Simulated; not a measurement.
# Ge2Au2Y2, PBE: a self-consistent calculation at fixed positions

Program: an electronic-structure code (development build), plane waves with its own PAW datasets. The cell is a slab in vacuum. It was generated, and needn't be a real material.

## Input

Lengths are in Å, energies in eV and positions fractional. Keys for the starting density, mixing and convergence are left out.

```yaml
crystal:
  lattice:
    - [4.494862, 0.0, 0.0]
    - [0.047069, 7.43136, 0.0]
    - [0.0, 0.0, 13.443154]
  atoms:
    - { symbol: Ge, position: [0.969504, 0.844479, 0.24094] }
    - { symbol: Ge, position: [0.436378, 0.359671, 0.140405] }
    - { symbol: Au, position: [0.984511, 0.23032, 0.248689] }
    - { symbol: Au, position: [0.42551, 0.776011, 0.176476] }
    - { symbol: "Y", position: [0.891721, 0.953828, 0.052804] }
    - { symbol: "Y", position: [0.898692, 0.509469, 0.067499] }
kpoints:
  mp_grid: { grid: [4, 3, 1], shift: [0.0, 0.5, 0.0] }
magnetization:
  spin_polarized: false
scf:
  occupations: { method: fermi_dirac }
  lower_state_search: "off"
hamiltonian:
  pseudopotentials: { kind: paw }
  xc: pbe
basis:
  ecutwfc: 420
```

## Result

- Free energy: -42583.1075 eV per cell, -7097.1846 eV per atom (its zero depends on the PAW datasets)
- Energy extrapolated to zero smearing: -42583.0011 eV per cell
- Valence electrons: 88
- k-points at the start of the run: 7
- Spin: not polarised

Electrons near each atom are the smooth valence density's integral over a sphere (radii in Å: Ge 1.40, Au 1.40, Y 1.40). The spheres may overlap, only waves up to 11 Å⁻¹ are summed, and the values aren't ionic charges.

| Atom | Electrons |
|---|---|
| Ge 1 | 13.06 |
| Ge 2 | 12.85 |
| Au 3 | 17.68 |
| Au 4 | 17.96 |
| Y 5 | 8.83 |
| Y 6 | 8.92 |

Long-wave Fourier components of the smooth valence density, as its integral over the cell times exp(-iG·r), in electrons:

| h k l | d, Å | Re | Im |
|---|---|---|---|
| 0 0 1 | 13.443 | 37.2 | -67.1 |
| 0 1 0 | 7.431 | 3.51 | 3.91 |
| 0 0 2 | 6.722 | -29.5 | -40.7 |
| 0 1 1 | 6.504 | -1.48 | 0.06 |
| 0 1 -1 | 6.504 | -5.78 | 9.13 |
| 0 1 2 | 4.985 | -2.09 | 6.23 |
| 0 1 -2 | 4.985 | -14.0 | -5.59 |
| 1 0 0 | 4.495 | 13.8 | 1.33 |
| 0 0 3 | 4.481 | -21.4 | 10.0 |
| 1 0 1 | 4.263 | -3.89 | -7.77 |
| 1 0 -1 | 4.263 | 1.10 | 12.6 |
| 1 1 0 | 3.857 | 12.9 | -4.55 |
| 0 1 3 | 3.837 | 4.67 | 6.37 |
| 0 1 -3 | 3.837 | 3.66 | -18.8 |

This state isn't known to be the ground state.
